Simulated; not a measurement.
# Fe4Si4Pr4, PBE: a self-consistent calculation at fixed positions

Program: an electronic-structure code (development build), plane waves with its own PAW datasets. The cell is a known structure type with other elements put in, at an estimated volume. It was generated, and needn't be a real material.

## Input

Lengths are in Å, energies in eV and positions fractional. Keys for the starting density, mixing and convergence are left out.

```yaml
crystal:
  lattice:
    - [2.09829083, 3.63434911, 0.0]
    - [-2.09829083, 3.63434911, 7.91178182]
    - [4.19658166, 0.0, 7.91178182]
  atoms:
    - { symbol: Fe, position: [0.125, 0.5417, 0.2083], spin: 4.0 }
    - { symbol: Fe, position: [0.625, 0.0417, 0.7083], spin: -4.0 }
    - { symbol: Fe, position: [0.37495, 0.95835, 0.29165], spin: 4.0 }
    - { symbol: Fe, position: [0.87495, 0.45835, 0.79165], spin: -4.0 }
    - { symbol: Si, position: [0.375, 0.2917, 0.9583] }
    - { symbol: Si, position: [0.875, 0.7917, 0.4583] }
    - { symbol: Si, position: [0.12495, 0.20835, 0.54165] }
    - { symbol: Si, position: [0.62495, 0.70835, 0.04165] }
    - { symbol: Pr, position: [0.0, 0.0, 0.0], spin: 2.0 }
    - { symbol: Pr, position: [0.5, 0.5, 0.5], spin: -2.0 }
    - { symbol: Pr, position: [0.25, 0.75, 0.75], spin: 2.0 }
    - { symbol: Pr, position: [0.75, 0.25, 0.25], spin: -2.0 }
kpoints:
  mp_grid: { grid: [5, 3, 3], shift: [0.0, 0.0, 0.0] }
magnetization:
  spin_polarized: true
scf:
  occupations: { method: fermi_dirac }
hamiltonian:
  pseudopotentials: { kind: paw }
  xc: pbe
basis:
  ecutwfc: 420
```

## Result

- Free energy: -48208.5842 eV per cell, -4017.3820 eV per atom (its zero depends on the PAW datasets)
- Energy extrapolated to zero smearing: -48208.0994 eV per cell
- Valence electrons: 132
- k-points at the start of the run: 23
- Spin: collinear
- Total spin moment of the cell: about 0.0 μB

Electrons near each atom are the smooth valence density's integral over a sphere (radii in Å: Fe 1.40, Si 1.40, Pr 1.40). The spheres may overlap, only waves up to 11 Å⁻¹ are summed, and the values aren't ionic charges. The spin moments are the program's own, from other spheres that don't overlap.

| Atom | Electrons | Spin moment, μB |
|---|---|---|
| Fe 1 | 15.67 | 1.83 |
| Fe 2 | 15.67 | -1.83 |
| Fe 3 | 15.68 | 1.75 |
| Fe 4 | 15.68 | -1.75 |
| Si 5 | 3.48 | 0.01 |
| Si 6 | 3.48 | -0.01 |
| Si 7 | 3.48 | 0.02 |
| Si 8 | 3.48 | -0.02 |
| Pr 9 | 10.45 | 1.95 |
| Pr 10 | 10.45 | -1.95 |
| Pr 11 | 10.45 | 2.00 |
| Pr 12 | 10.45 | -2.00 |

Long-wave Fourier components of the smooth valence density, as the integral over the cell of the density times exp(-iG·r), in electrons:

| h k l | d, Å | Re | Im |
|---|---|---|---|
| 0 2 2 | 3.956 | -29.4 | 0.01 |
| 1 1 0 | 3.634 | -0.16 | -0.03 |
| 0 1 -1 | 3.634 | -0.14 | -0.02 |
| 1 0 1 | 3.634 | -0.17 | 0.02 |
| 1 0 -1 | 3.303 | 36.9 | -0.01 |
| 1 2 1 | 3.303 | -36.9 | -0.01 |
| 0 0 2 | 3.303 | -36.9 | 0.04 |
| 1 -1 0 | 3.303 | -36.9 | 0.00 |
| 0 2 0 | 3.303 | 36.9 | -0.02 |
| 1 1 2 | 3.303 | 36.9 | 0.02 |
| 1 -1 -2 | 2.676 | 41.4 | -0.01 |
| 1 3 2 | 2.676 | 41.4 | 0.00 |
| 0 1 3 | 2.676 | 41.4 | 0.03 |
| 1 -2 -1 | 2.676 | 41.4 | 0.01 |

This state isn't known to be the ground state. An open f shell has many self-consistent states, and a run often ends in a higher one.
